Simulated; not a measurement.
# Ta4Te4Se4Sn, a composed functional: a self-consistent calculation at fixed positions

Program: an electronic-structure code (development build), plane waves with its own PAW datasets. The cell is a known structure type with other elements put in, at an estimated volume. It was generated, and needn't be a real material.

## Input

Lengths are in Å, energies in eV and positions fractional. Keys for the starting density, mixing and convergence are left out.

```yaml
crystal:
  lattice:
    - [0.0, 5.516472, 5.516472]
    - [5.516472, 0.0, 5.516472]
    - [5.516472, 5.516472, 0.0]
  atoms:
    - { symbol: Ta, position: [0.5985, 0.5985, 0.5985] }
    - { symbol: Ta, position: [0.2045, 0.5985, 0.5985] }
    - { symbol: Ta, position: [0.5985, 0.5985, 0.2045] }
    - { symbol: Ta, position: [0.5985, 0.2045, 0.5985] }
    - { symbol: Te, position: [0.86367, 0.86367, 0.86367] }
    - { symbol: Te, position: [0.40899, 0.86367, 0.86367] }
    - { symbol: Te, position: [0.86367, 0.86367, 0.40899] }
    - { symbol: Te, position: [0.86367, 0.40899, 0.86367] }
    - { symbol: Se, position: [0.36673, 0.36673, 0.36673] }
    - { symbol: Se, position: [0.89981, 0.36673, 0.36673] }
    - { symbol: Se, position: [0.36673, 0.36673, 0.89981] }
    - { symbol: Se, position: [0.36673, 0.89981, 0.36673] }
    - { symbol: Sn, position: [0.0, 0.0, 0.0] }
kpoints:
  mp_grid: { grid: [3, 3, 3], shift: [0.0, 0.0, 0.0] }
magnetization:
  spin_polarized: false
scf:
  occupations: { method: fermi_dirac }
  lower_state_search: "off"
hamiltonian:
  pseudopotentials: { kind: paw }
  xc: { exchange: rpw86, correlation: lda }
basis:
  ecutwfc: 420
```

## Result

- Free energy: -97020.0213 eV per cell, -7463.0786 eV per atom (its zero depends on the PAW datasets)
- Energy extrapolated to zero smearing: -97019.8536 eV per cell
- Valence electrons: 194
- k-points at the start of the run: 4
- Spin: not polarised

Electrons near each atom are the smooth valence density's integral over a sphere (radii in Å: Ta 1.40, Te 1.40, Se 1.40, Sn 1.40). The spheres may overlap, only waves up to 11 Å⁻¹ are summed, and the values aren't ionic charges.

| Atom | Electrons |
|---|---|
| Ta 1 | 11.19 |
| Ta 2 | 11.19 |
| Ta 3 | 11.19 |
| Ta 4 | 11.19 |
| Te 5 | 14.31 |
| Te 6 | 14.31 |
| Te 7 | 14.31 |
| Te 8 | 14.31 |
| Se 9 | 15.19 |
| Se 10 | 15.19 |
| Se 11 | 15.19 |
| Se 12 | 15.19 |
| Sn 13 | 12.56 |

Long-wave Fourier components of the smooth valence density, as its integral over the cell times exp(-iG·r), in electrons:

| h k l | d, Å | Re | Im |
|---|---|---|---|
| 0 0 1 | 6.370 | -13.4 | 8.67 |
| 0 1 0 | 6.370 | -13.4 | 8.67 |
| 1 0 0 | 6.370 | -13.4 | 8.67 |
| 1 1 1 | 6.370 | -13.4 | -8.67 |
| 0 1 1 | 5.516 | 11.7 | 0.00 |
| 1 0 1 | 5.516 | 11.7 | 0.00 |
| 1 1 0 | 5.516 | 11.7 | 0.00 |
| 0 1 -1 | 3.901 | 14.8 | 0.00 |
| 1 0 -1 | 3.901 | 14.8 | 0.00 |
| 1 1 2 | 3.901 | 14.8 | 0.00 |
| 1 2 1 | 3.901 | 14.8 | 0.00 |
| 1 -1 0 | 3.901 | 14.8 | 0.00 |
| 2 1 1 | 3.901 | 14.8 | 0.00 |
| 1 1 -1 | 3.327 | 16.3 | -7.09 |

This state isn't known to be the ground state.
